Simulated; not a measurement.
# Pt4Si3GaTm2, a composed functional +U: a self-consistent calculation at fixed positions

Program: an electronic-structure code (development build), plane waves with its own PAW datasets. The cell is a crystal's, with a point defect. It was generated, and needn't be a real material.

## Input

Lengths are in Å, energies in eV and positions fractional. Keys for the starting density, mixing and convergence are left out.

```yaml
crystal:
  lattice:
    - [-2.215994, 5.891042, 4.766543]
    - [4.021266, -0.083253, -0.067257]
    - [2.049488, 2.12582, -5.039358]
  atoms:
    - { symbol: Pt, position: [0.368895, 0.234669, 0.874184] }
    - { symbol: Pt, position: [0.882684, 0.248402, 0.373965] }
    - { symbol: Pt, position: [0.112833, 0.7342, 0.620455] }
    - { symbol: Pt, position: [0.628098, 0.73045, 0.12968] }
    - { symbol: Si, position: [0.184925, 0.350207, 0.450686] }
    - { symbol: Si, position: [0.687788, 0.372995, 0.937209] }
    - { symbol: Si, position: [0.325073, 0.640671, 0.054452] }
    - { symbol: Ga, position: [0.822695, 0.628828, 0.560499] }
    - { symbol: Tm, position: [0.997544, 0.99371, 0.998938] }
    - { symbol: Tm, position: [0.499516, 0.000528, 0.490445] }
kpoints:
  mp_grid: { grid: [3, 5, 4], shift: [0.5, 0.5, 0.0] }
magnetization:
  spin_polarized: false
scf:
  occupations: { method: cold, width: 0.0974 }
hamiltonian:
  pseudopotentials: { kind: paw }
  xc: { exchange: rpbe, correlation: pbe }
  hubbard:
    projectors: all-electron-ortho-atomic
    sites: [{ species: Tm, l: f, u_eff: 7.1 }]
basis:
  ecutwfc: 420
```

## Result

- Free energy: -81699.2349 eV per cell, -8169.9235 eV per atom (its zero depends on the PAW datasets)
- Energy extrapolated to zero smearing: -81699.2285 eV per cell
- Valence electrons: 143
- k-points at the start of the run: 31
- Spin: not polarised

Electrons near each atom are the smooth valence density's integral over a sphere (radii in Å: Pt 1.40, Si 1.40, Ga 1.40, Tm 1.40). The spheres may overlap, only waves up to 11 Å⁻¹ are summed, and the values aren't ionic charges.

| Atom | Electrons |
|---|---|
| Pt 1 | 17.58 |
| Pt 2 | 17.59 |
| Pt 3 | 17.67 |
| Pt 4 | 17.54 |
| Si 5 | 4.36 |
| Si 6 | 4.10 |
| Si 7 | 4.34 |
| Ga 8 | 13.33 |
| Tm 9 | 20.91 |
| Tm 10 | 20.88 |

Eigenvalues of the Hubbard occupation matrices (for one spin):

- Tm 9 4f: 0.29 1.00 1.00 1.00 1.00 1.00 1.00
- Tm 10 4f: 0.30 1.00 1.00 1.00 1.00 1.00 1.00

Long-wave Fourier components of the smooth valence density, as its integral over the cell times exp(-iG·r), in electrons:

| h k l | d, Å | Re | Im |
|---|---|---|---|
| 1 0 0 | 7.241 | 5.99 | 8.37 |
| 0 0 1 | 5.255 | -8.66 | 1.81 |
| 1 0 -1 | 4.927 | -21.4 | -10.1 |
| 1 0 1 | 3.797 | 23.3 | -3.94 |
| 1 -1 -1 | 3.766 | 25.1 | 4.88 |
| 0 1 0 | 3.675 | 23.2 | 6.52 |
| 2 0 0 | 3.621 | 27.0 | 7.57 |
| 1 -1 0 | 3.592 | 3.93 | -9.59 |
| 0 1 1 | 3.511 | 4.09 | -7.27 |
| 2 0 -1 | 3.444 | 4.51 | -2.28 |
| 2 -1 -1 | 3.194 | -9.76 | -0.93 |
| 1 1 0 | 3.033 | -9.66 | -2.78 |
| 2 -1 0 | 2.897 | 0.76 | 1.35 |
| 1 1 1 | 2.775 | 1.07 | -2.79 |

This state isn't known to be the ground state.
